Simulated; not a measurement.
# Zn2Cr4S8, r2SCAN: a self-consistent calculation at fixed positions

Program: an electronic-structure code (development build), plane waves with its own PAW datasets. The cell is a known structure type with other elements put in, at an estimated volume. It was generated, and needn't be a real material.

## Input

Lengths are in Å, energies in eV and positions fractional. Keys for the starting density, mixing and convergence are left out.

```yaml
crystal:
  lattice:
    - [0.0, 5.005129, 5.005129]
    - [5.005129, 0.0, 5.005129]
    - [5.005129, 5.005129, 0.0]
  atoms:
    - { symbol: Zn, position: [0.0, 0.0, 0.0] }
    - { symbol: Zn, position: [0.25, 0.25, 0.25] }
    - { symbol: Cr, position: [0.625, 0.625, 0.625] }
    - { symbol: Cr, position: [0.125, 0.625, 0.625] }
    - { symbol: Cr, position: [0.625, 0.625, 0.125] }
    - { symbol: Cr, position: [0.625, 0.125, 0.625] }
    - { symbol: S, position: [0.3849, 0.3849, 0.3849] }
    - { symbol: S, position: [0.4047, 0.8651, 0.8651] }
    - { symbol: S, position: [0.3849, 0.3849, 0.8453] }
    - { symbol: S, position: [0.8651, 0.4047, 0.8651] }
    - { symbol: S, position: [0.8453, 0.3849, 0.3849] }
    - { symbol: S, position: [0.8651, 0.8651, 0.8651] }
    - { symbol: S, position: [0.3849, 0.8453, 0.3849] }
    - { symbol: S, position: [0.8651, 0.8651, 0.4047] }
kpoints:
  mp_grid: { grid: [3, 3, 3], shift: [0.0, 0.0, 0.0] }
magnetization:
  spin_polarized: false
scf:
  occupations: { method: fermi_dirac }
  lower_state_search: "off"
hamiltonian:
  pseudopotentials: { kind: paw }
  xc: r2scan
basis:
  ecutwfc: 500
```

## Result

- Free energy: -27435.4426 eV per cell, -1959.6745 eV per atom (its zero depends on the PAW datasets)
- Energy extrapolated to zero smearing: -27435.1171 eV per cell
- Valence electrons: 128
- k-points at the start of the run: 4
- Spin: not polarised

Electrons near each atom are the smooth valence density's integral over a sphere (radii in Å: Zn 1.40, Cr 1.40, S 1.32). The spheres may overlap, only waves up to 11 Å⁻¹ are summed, and the values aren't ionic charges.

| Atom | Electrons |
|---|---|
| Zn 1 | 11.45 |
| Zn 2 | 11.45 |
| Cr 3 | 13.40 |
| Cr 4 | 13.40 |
| Cr 5 | 13.40 |
| Cr 6 | 13.40 |
| S 7 | 5.45 |
| S 8 | 5.45 |
| S 9 | 5.45 |
| S 10 | 5.45 |
| S 11 | 5.45 |
| S 12 | 5.45 |
| S 13 | 5.45 |
| S 14 | 5.45 |

Long-wave Fourier components of the smooth valence density, as its integral over the cell times exp(-iG·r), in electrons:

| h k l | d, Å | Re | Im |
|---|---|---|---|
| 0 0 1 | 5.779 | -9.27 | 9.27 |
| 0 1 0 | 5.779 | -9.27 | 9.27 |
| 1 0 0 | 5.779 | -9.27 | 9.27 |
| 1 1 1 | 5.779 | -9.27 | -9.27 |
| 0 1 -1 | 3.539 | 18.5 | 0.00 |
| 1 0 -1 | 3.539 | 18.5 | 0.00 |
| 1 1 2 | 3.539 | 18.5 | 0.00 |
| 1 2 1 | 3.539 | 18.5 | 0.00 |
| 1 -1 0 | 3.539 | 18.5 | 0.00 |
| 2 1 1 | 3.539 | 18.5 | 0.00 |
| 0 1 2 | 3.018 | 21.2 | 21.2 |
| 0 2 1 | 3.018 | 21.2 | 21.2 |
| 1 0 2 | 3.018 | 21.2 | 21.2 |
| 1 1 -1 | 3.018 | 21.2 | -21.2 |

This state isn't known to be the ground state.
